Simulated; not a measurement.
# CdFe3HAs2Li2Be2, r2SCAN +U: a self-consistent calculation at fixed positions

Program: an electronic-structure code (development build), plane waves with its own PAW datasets. The cell is a stack of two films. It was generated, and needn't be a real material.

## Input

Lengths are in Å, energies in eV and positions fractional. Keys for the starting density, mixing and convergence are left out.

```yaml
crystal:
  lattice:
    - [3.787981, 0.017433, -0.003639]
    - [-0.017433, -3.828201, 0.001039]
    - [-0.010121, -0.00289, 10.683848]
  atoms:
    - { symbol: Cd, position: [0.456381, 0.142003, 0.28716], spin: 0.0 }
    - { symbol: Fe, position: [0.896011, 0.624303, 0.283683], spin: 4.0 }
    - { symbol: Fe, position: [0.963985, 0.148273, 0.099985], spin: 4.0 }
    - { symbol: Fe, position: [0.449303, 0.667602, 0.087814], spin: 4.0 }
    - { symbol: H, position: [0.940917, 0.677066, 0.102204], spin: 0.0 }
    - { symbol: As, position: [0.708171, 0.667026, 0.547854], spin: 0.0 }
    - { symbol: As, position: [0.262331, 0.197423, 0.789017], spin: 0.0 }
    - { symbol: Li, position: [0.747053, 0.681312, 0.844757], spin: 0.0 }
    - { symbol: Li, position: [0.170939, 0.161685, 0.454102], spin: 0.0 }
    - { symbol: Be, position: [0.211908, 0.635786, 0.665638], spin: 0.0 }
    - { symbol: Be, position: [0.726784, 0.132832, 0.653153], spin: 0.0 }
kpoints:
  mp_grid: { grid: [5, 5, 2], shift: [0.0, 0.5, 0.5] }
magnetization:
  spin_polarized: true
scf:
  occupations: { method: fermi_dirac, width: 0.0134 }
hamiltonian:
  pseudopotentials: { kind: paw }
  xc: r2scan
  hubbard:
    projectors: all-electron-ortho-atomic
    sites: [{ species: Fe, l: d, u: 2.25, j: 0.5 }]
basis:
  ecutwfc: 500
```

## Result

- Free energy: -32064.2619 eV per cell, -2914.9329 eV per atom (its zero depends on the PAW datasets)
- Energy extrapolated to zero smearing: -32064.2616 eV per cell
- Valence electrons: 109
- k-points at the start of the run: 25
- Spin: collinear
- Total spin moment of the cell: about 8.6 μB

Electrons near each atom are the smooth valence density's integral over a sphere (radii in Å: Cd 1.40, Fe 1.40, H 0.66, As 1.40, Li 1.40, Be 1.31). The spheres may overlap, only waves up to 11 Å⁻¹ are summed, and the values aren't ionic charges. The spin moments are the program's own, from other spheres that don't overlap.

| Atom | Electrons | Spin moment, μB |
|---|---|---|
| Cd 1 | 19.08 | 0.00 |
| Fe 2 | 15.46 | 2.54 |
| Fe 3 | 15.42 | 2.50 |
| Fe 4 | 15.39 | 2.50 |
| H 5 | 0.69 | -0.04 |
| As 6 | 14.42 | 0.00 |
| As 7 | 14.30 | 0.02 |
| Li 8 | 2.65 | 0.00 |
| Li 9 | 3.16 | -0.01 |
| Be 10 | 2.12 | 0.00 |
| Be 11 | 2.12 | 0.00 |

Long-wave Fourier components of the smooth valence density, as its integral over the cell times exp(-iG·r), in electrons:

| h k l | d, Å | Re | Im |
|---|---|---|---|
| 0 0 1 | 10.684 | 5.43 | -28.8 |
| 0 0 2 | 5.342 | -18.3 | -13.4 |
| 0 1 0 | 3.828 | -0.18 | -2.32 |
| 1 0 0 | 3.788 | -6.49 | 2.62 |
| 0 1 1 | 3.604 | 7.81 | -7.30 |
| 0 1 -1 | 3.603 | 2.09 | -6.19 |
| 1 0 -1 | 3.572 | -5.64 | -12.9 |
| 1 0 1 | 3.568 | 11.8 | -10.8 |
| 0 0 3 | 3.561 | -4.33 | -3.98 |
| 0 1 2 | 3.112 | 4.51 | 21.7 |
| 0 1 -2 | 3.111 | -18.0 | 14.4 |
| 1 0 -2 | 3.093 | -6.72 | 13.5 |
| 1 0 2 | 3.087 | 9.29 | 9.38 |
| 1 -1 0 | 2.705 | 20.4 | -8.87 |

This state isn't known to be the ground state.
